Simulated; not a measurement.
# Sb12Rh4, PBE: a self-consistent calculation at fixed positions

Program: an electronic-structure code (development build), plane waves with its own PAW datasets. The cell is a known structure type with other elements put in, then strained and with its atoms displaced. It was generated, and needn't be a real material.

## Input

Lengths are in Å, energies in eV and positions fractional. Keys for the starting density, mixing and convergence are left out.

```yaml
crystal:
  lattice:
    - [-4.525626, 4.57387, 4.337708]
    - [4.720703, -4.684264, 4.643179]
    - [4.587151, 4.745788, -4.448102]
  atoms:
    - { symbol: Sb, position: [0.496548, 0.131895, 0.301795] }
    - { symbol: Sb, position: [0.796195, 0.165128, 0.641009] }
    - { symbol: Sb, position: [0.517618, 0.856402, 0.666462] }
    - { symbol: Sb, position: [0.137089, 0.793602, 0.288026] }
    - { symbol: Sb, position: [0.315323, 0.485547, 0.145003] }
    - { symbol: Sb, position: [0.62892, 0.797401, 0.146825] }
    - { symbol: Sb, position: [0.701149, 0.514514, 0.875981] }
    - { symbol: Sb, position: [0.306343, 0.179988, 0.850613] }
    - { symbol: Sb, position: [0.17153, 0.361254, 0.546298] }
    - { symbol: Sb, position: [0.190248, 0.686034, 0.83624] }
    - { symbol: Sb, position: [0.808414, 0.651359, 0.472914] }
    - { symbol: Sb, position: [0.811686, 0.320962, 0.168005] }
    - { symbol: Rh, position: [0.504286, 0.550709, 0.547572] }
    - { symbol: Rh, position: [0.035692, 0.029895, 0.482832] }
    - { symbol: Rh, position: [0.489467, 0.051453, 0.011629] }
    - { symbol: Rh, position: [0.005228, 0.51176, 0.941386] }
kpoints:
  mp_grid: { grid: [3, 3, 3], shift: [0.5, 0.5, 0.0] }
magnetization:
  spin_polarized: false
scf:
  occupations: { method: fermi_dirac }
  lower_state_search: "off"
hamiltonian:
  pseudopotentials: { kind: paw }
  xc: pbe
basis:
  ecutwfc: 420
```

## Result

- Free energy: -103420.8812 eV per cell, -6463.8051 eV per atom (its zero depends on the PAW datasets)
- Energy extrapolated to zero smearing: -103420.7823 eV per cell
- Valence electrons: 248
- k-points at the start of the run: 14
- Spin: not polarised

Electrons near each atom are the smooth valence density's integral over a sphere (radii in Å: Sb 1.40, Rh 1.40). The spheres may overlap, only waves up to 11 Å⁻¹ are summed, and the values aren't ionic charges.

| Atom | Electrons |
|---|---|
| Sb 1 | 13.49 |
| Sb 2 | 13.23 |
| Sb 3 | 13.30 |
| Sb 4 | 13.17 |
| Sb 5 | 13.19 |
| Sb 6 | 13.10 |
| Sb 7 | 13.32 |
| Sb 8 | 13.31 |
| Sb 9 | 13.39 |
| Sb 10 | 13.54 |
| Sb 11 | 13.10 |
| Sb 12 | 13.34 |
| Rh 13 | 16.63 |
| Rh 14 | 16.55 |
| Rh 15 | 17.25 |
| Rh 16 | 17.16 |

Long-wave Fourier components of the smooth valence density, as its integral over the cell times exp(-iG·r), in electrons:

| h k l | d, Å | Re | Im |
|---|---|---|---|
| 0 0 1 | 6.629 | -1.82 | 3.97 |
| 0 1 0 | 6.601 | -16.6 | 1.70 |
| 0 1 -1 | 6.544 | -16.5 | 6.90 |
| 1 -1 0 | 6.537 | -18.3 | -0.37 |
| 1 0 0 | 6.385 | -16.2 | -2.46 |
| 1 0 -1 | 6.323 | -18.8 | -7.85 |
| 1 -1 1 | 4.659 | -57.0 | -14.0 |
| 1 -1 -1 | 4.650 | -38.0 | -17.1 |
| 1 1 -1 | 4.486 | -48.7 | 14.6 |
| 0 1 1 | 3.833 | -9.90 | -11.4 |
| 1 -2 0 | 3.830 | -12.0 | -12.6 |
| 1 -2 1 | 3.821 | -9.58 | 6.07 |
| 0 1 -2 | 3.800 | -7.34 | -2.15 |
| 1 0 1 | 3.792 | -8.41 | -3.12 |

This state isn't known to be the ground state.
